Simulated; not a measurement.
# Rh4Y2, a composed functional: a self-consistent calculation at fixed positions

Program: an electronic-structure code (development build), plane waves with its own PAW datasets. The cell matches entry 1537870 of the Crystallography Open Database, at 1.020 times its volume per atom.

## Input

Lengths are in Å, energies in eV and positions fractional. Keys for the starting density, mixing and convergence are left out.

```yaml
crystal:
  lattice:
    - [0.0, 3.76874818, 3.76874818]
    - [3.76874818, 0.0, 3.76874818]
    - [3.76874818, 3.76874818, 0.0]
  atoms:
    - { symbol: Rh, position: [0.625, 0.625, 0.625] }
    - { symbol: Rh, position: [0.125, 0.625, 0.625] }
    - { symbol: Rh, position: [0.625, 0.625, 0.125] }
    - { symbol: Rh, position: [0.625, 0.125, 0.625] }
    - { symbol: "Y", position: [0.0, 0.0, 0.0] }
    - { symbol: "Y", position: [0.25, 0.25, 0.25] }
kpoints:
  mp_grid: { grid: [4, 4, 4], shift: [0.0, 0.0, 0.0] }
magnetization:
  spin_polarized: false
scf:
  occupations: { method: gaussian, width: 0.172 }
  lower_state_search: "off"
hamiltonian:
  pseudopotentials: { kind: paw }
  xc: { exchange: { rpbe: 0.64, rpw86: 0.36 }, correlation: pbe }
basis:
  ecutwfc: 420
```

## Result

- Free energy: -33431.7322 eV per cell, -5571.9554 eV per atom (its zero depends on the PAW datasets)
- Energy extrapolated to zero smearing: -33431.7005 eV per cell
- Valence electrons: 90
- k-points at the start of the run: 8
- Spin: not polarised

Electrons near each atom are the smooth valence density's integral over a sphere (radii in Å: Rh 1.40, Y 1.40). The spheres may overlap, only waves up to 11 Å⁻¹ are summed, and the values aren't ionic charges.

| Atom | Electrons |
|---|---|
| Rh 1 | 16.37 |
| Rh 2 | 16.37 |
| Rh 3 | 16.37 |
| Rh 4 | 16.37 |
| Y 5 | 8.95 |
| Y 6 | 8.95 |

Long-wave Fourier components of the smooth valence density, as its integral over the cell times exp(-iG·r), in electrons:

| h k l | d, Å | Re | Im |
|---|---|---|---|
| 0 0 1 | 4.352 | -11.7 | 11.7 |
| 0 1 0 | 4.352 | -11.7 | 11.7 |
| 1 0 0 | 4.352 | -11.7 | 11.7 |
| 1 1 1 | 4.352 | -11.7 | -11.7 |
| 0 1 -1 | 2.665 | 8.92 | 0.00 |
| 1 0 -1 | 2.665 | 8.92 | 0.00 |
| 1 1 2 | 2.665 | 8.92 | 0.00 |
| 1 2 1 | 2.665 | 8.92 | 0.00 |
| 1 -1 0 | 2.665 | 8.92 | 0.00 |
| 2 1 1 | 2.665 | 8.92 | 0.00 |
| 0 1 2 | 2.273 | 14.9 | 14.9 |
| 0 2 1 | 2.273 | 14.9 | 14.9 |
| 1 0 2 | 2.273 | 14.9 | 14.9 |
| 1 1 -1 | 2.273 | 14.9 | -14.9 |

This state isn't known to be the ground state.
